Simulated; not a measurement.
# CSnH4, a composed functional: a self-consistent calculation at fixed positions

Program: an electronic-structure code (development build), plane waves with its own PAW datasets. The system is an isolated atom, molecule or cluster in a periodic box.

## Input

Lengths are in Å, energies in eV and positions fractional. Keys for the starting density, mixing and convergence are left out.

```yaml
crystal:
  lattice:
    - [13.594068, 0.0, 0.0]
    - [0.0, 12.963913, 0.0]
    - [0.0, 0.0, 11.326339]
  atoms:
    - { symbol: C, position: [0.581143138, 0.48659555, 0.491845372] }
    - { symbol: Sn, position: [0.44494688, 0.497701974, 0.502537805] }
    - { symbol: H, position: [0.620057576, 0.544150012, 0.45260032] }
    - { symbol: H, position: [0.622901358, 0.413835731, 0.507379667] }
    - { symbol: H, position: [0.377098642, 0.395428796, 0.54739968] }
    - { symbol: H, position: [0.383086248, 0.604571204, 0.467013314] }
kpoints:
  mp_grid: { grid: [1, 1, 1], shift: [0.0, 0.0, 0.0] }
magnetization:
  spin_polarized: false
scf:
  occupations: { method: fermi_dirac }
  lower_state_search: "off"
hamiltonian:
  pseudopotentials: { kind: paw }
  xc: { exchange: r2scan, correlation: pbe }
basis:
  ecutwfc: 500
```

## Result

- Free energy: -6350.8491 eV per cell, -1058.4749 eV per atom (its zero depends on the PAW datasets)
- Energy extrapolated to zero smearing: -6350.8491 eV per cell
- Valence electrons: 22
- k-points at the start of the run: 1
- Spin: not polarised

Electrons near each atom are the smooth valence density's integral over a sphere (radii in Å: C 1.06, Sn 1.40, H 0.66). The spheres may overlap, only waves up to 11 Å⁻¹ are summed, and the values aren't ionic charges.

| Atom | Electrons |
|---|---|
| C 1 | 4.33 |
| Sn 2 | 12.76 |
| H 3 | 0.97 |
| H 4 | 0.83 |
| H 5 | 0.67 |
| H 6 | 0.67 |

Long-wave Fourier components of the smooth valence density, as its integral over the cell times exp(-iG·r), in electrons:

| h k l | d, Å | Re | Im |
|---|---|---|---|
| 1 0 0 | 13.594 | -19.0 | -2.59 |
| 0 1 0 | 12.964 | -20.7 | -0.78 |
| 0 0 1 | 11.326 | -21.0 | -0.12 |
| 1 1 0 | 9.382 | 18.2 | 2.94 |
| 1 -1 0 | 9.382 | 17.7 | 1.70 |
| 1 0 1 | 8.702 | 18.5 | 2.57 |
| 1 0 -1 | 8.702 | 17.7 | 2.39 |
| 0 1 1 | 8.530 | 20.1 | 0.87 |
| 0 1 -1 | 8.530 | 19.4 | 0.60 |
| 1 1 1 | 7.225 | -18.0 | -3.10 |
| 1 1 -1 | 7.225 | -16.8 | -2.55 |
| 1 -1 1 | 7.225 | -17.0 | -1.57 |
| 1 -1 -1 | 7.225 | -16.8 | -1.72 |
| 2 0 0 | 6.797 | 11.6 | 4.62 |

This state isn't known to be the ground state.
